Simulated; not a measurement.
# Bi2Pb2Te2Se3, PBE: a self-consistent calculation at fixed positions

Program: an electronic-structure code (development build), plane waves with its own PAW datasets. The cell is a known structure type with other elements put in, then strained and with its atoms displaced. It was generated, and needn't be a real material.

## Input

Lengths are in Å, energies in eV and positions fractional. Keys for the starting density, mixing and convergence are left out.

```yaml
crystal:
  lattice:
    - [2.103202, 3.754925, -0.006386]
    - [-2.216014, 3.820056, 0.028907]
    - [-0.140438, 0.05174, 17.370564]
  atoms:
    - { symbol: Bi, position: [0.938881, 0.990828, 0.18691] }
    - { symbol: Bi, position: [0.939717, 0.06298, 0.8036] }
    - { symbol: Pb, position: [0.24096, 0.392346, 0.604453] }
    - { symbol: Pb, position: [0.603289, 0.737044, 0.39583] }
    - { symbol: Te, position: [0.35935, 0.311025, 0.919345] }
    - { symbol: Te, position: [0.649722, 0.672992, 0.075058] }
    - { symbol: Se, position: [0.307354, 0.383846, 0.306947] }
    - { symbol: Se, position: [0.581049, 0.742969, 0.72239] }
    - { symbol: Se, position: [0.074618, 0.954417, 0.524387] }
kpoints:
  mp_grid: { grid: [5, 5, 1], shift: [0.0, 0.5, 0.0] }
magnetization:
  spin_polarized: false
scf:
  occupations: { method: fermi_dirac }
  lower_state_search: "off"
hamiltonian:
  pseudopotentials: { kind: paw }
  xc: pbe
basis:
  ecutwfc: 420
```

## Result

- Free energy: -78975.3815 eV per cell, -8775.0424 eV per atom (its zero depends on the PAW datasets)
- Energy extrapolated to zero smearing: -78975.3751 eV per cell
- Valence electrons: 138
- k-points at the start of the run: 13
- Spin: not polarised

Electrons near each atom are the smooth valence density's integral over a sphere (radii in Å: Bi 1.40, Pb 1.40, Te 1.40, Se 1.40). The spheres may overlap, only waves up to 11 Å⁻¹ are summed, and the values aren't ionic charges.

| Atom | Electrons |
|---|---|
| Bi 1 | 12.64 |
| Bi 2 | 12.68 |
| Pb 3 | 11.97 |
| Pb 4 | 11.88 |
| Te 5 | 14.01 |
| Te 6 | 13.94 |
| Se 7 | 14.97 |
| Se 8 | 15.01 |
| Se 9 | 15.06 |

Long-wave Fourier components of the smooth valence density, as its integral over the cell times exp(-iG·r), in electrons:

| h k l | d, Å | Re | Im |
|---|---|---|---|
| 0 0 1 | 17.369 | -7.30 | 4.02 |
| 0 0 2 | 8.684 | -8.33 | -0.38 |
| 0 0 3 | 5.790 | -3.26 | -0.95 |
| 0 0 4 | 4.342 | -1.63 | -12.4 |
| 0 1 0 | 3.800 | 3.50 | 7.35 |
| 1 1 0 | 3.786 | -0.69 | 1.07 |
| 0 1 1 | 3.725 | -1.89 | -0.73 |
| 1 1 1 | 3.704 | 4.54 | 2.49 |
| 1 0 0 | 3.703 | -6.54 | -7.19 |
| 0 1 -1 | 3.699 | -5.72 | -12.5 |
| 1 1 -1 | 3.695 | -11.3 | 1.47 |
| 1 0 -1 | 3.630 | -8.69 | 14.5 |
| 1 0 1 | 3.614 | -6.64 | 13.5 |
| 0 1 2 | 3.503 | 13.8 | -2.44 |

This state isn't known to be the ground state.
